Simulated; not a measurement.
# CoO3Ba, r2SCAN +U with spin-orbit coupling: a self-consistent calculation at fixed positions

Program: an electronic-structure code (development build), plane waves with its own PAW datasets. The cell is a known structure type with other elements put in, at an estimated volume, with no exact symmetry. It was generated, and needn't be a real material.

## Input

Lengths are in Å, energies in eV and positions fractional. Keys for the starting density, mixing and convergence are left out.

```yaml
crystal:
  lattice:
    - [3.91609034, 0.0, 0.0]
    - [0.0, 3.91609034, 0.0]
    - [0.0, 0.0, 3.91609034]
  atoms:
    - { symbol: Co, position: [0.019653822, 0.992746324, 0.008112973] }
    - { symbol: O, position: [0.517821203, 0.011153923, 0.998624501] }
    - { symbol: O, position: [0.002860592, 0.49535454, 0.012507677] }
    - { symbol: O, position: [0.998729366, 0.996621995, 0.492172952] }
    - { symbol: Ba, position: [0.503395778, 0.513173226, 0.522004466] }
kpoints:
  mp_grid: { grid: [5, 5, 5], shift: [0.0, 0.0, 0.0] }
magnetization:
  noncollinear: true
  spin_orbit: true
scf:
  occupations: { method: fermi_dirac, width: 0.0132 }
hamiltonian:
  pseudopotentials: { kind: paw_fr }
  xc: r2scan
  hubbard:
    projectors: all-electron-ortho-atomic
    sites: [{ species: Co, l: d, u_eff: 7.28 }]
basis:
  ecutwfc: 500
```

## Result

- Free energy: -12783.8102 eV per cell, -2556.7620 eV per atom (its zero depends on the PAW datasets)
- Energy extrapolated to zero smearing: -12783.8091 eV per cell
- Valence electrons: 45
- k-points at the start of the run: 63
- Spin: spinor wavefunctions, with every site's spin moment under 0.01 μB

Electrons near each atom are the smooth valence density's integral over a sphere (radii in Å: Co 1.39, O 0.95, Ba 1.40). The spheres may overlap, only waves up to 11 Å⁻¹ are summed, and the values aren't ionic charges.

| Atom | Electrons |
|---|---|
| Co 1 | 17.28 |
| O 2 | 5.66 |
| O 3 | 5.65 |
| O 4 | 5.66 |
| Ba 5 | 7.45 |

Eigenvalues of the Hubbard occupation matrices (spin and orbital together):

- Co 1 3d: 0.27 0.27 0.28 0.28 1.00 1.00 1.00 1.00 1.00 1.00

Long-wave Fourier components of the smooth valence density, as its integral over the cell times exp(-iG·r), in electrons:

| h k l | d, Å | Re | Im |
|---|---|---|---|
| 0 0 1 | 3.916 | 13.7 | -0.61 |
| 0 1 0 | 3.916 | 13.7 | 0.65 |
| 1 0 0 | 3.916 | 13.6 | -1.06 |
| 0 1 1 | 2.769 | 10.4 | -1.06 |
| 0 1 -1 | 2.769 | 10.5 | 0.64 |
| 1 0 1 | 2.769 | 10.3 | -2.75 |
| 1 0 -1 | 2.769 | 10.5 | 0.43 |
| 1 1 0 | 2.769 | 10.5 | -0.38 |
| 1 -1 0 | 2.769 | 10.3 | -1.50 |
| 1 1 1 | 2.261 | -1.73 | -0.40 |
| 1 1 -1 | 2.261 | -1.68 | 0.09 |
| 1 -1 1 | 2.261 | -1.98 | -1.75 |
| 1 -1 -1 | 2.261 | -1.78 | -1.28 |
| 0 0 2 | 1.958 | 18.7 | -1.28 |

A later search on this cell and these settings reached a state 260 meV per atom lower, so the state above isn't the ground state.
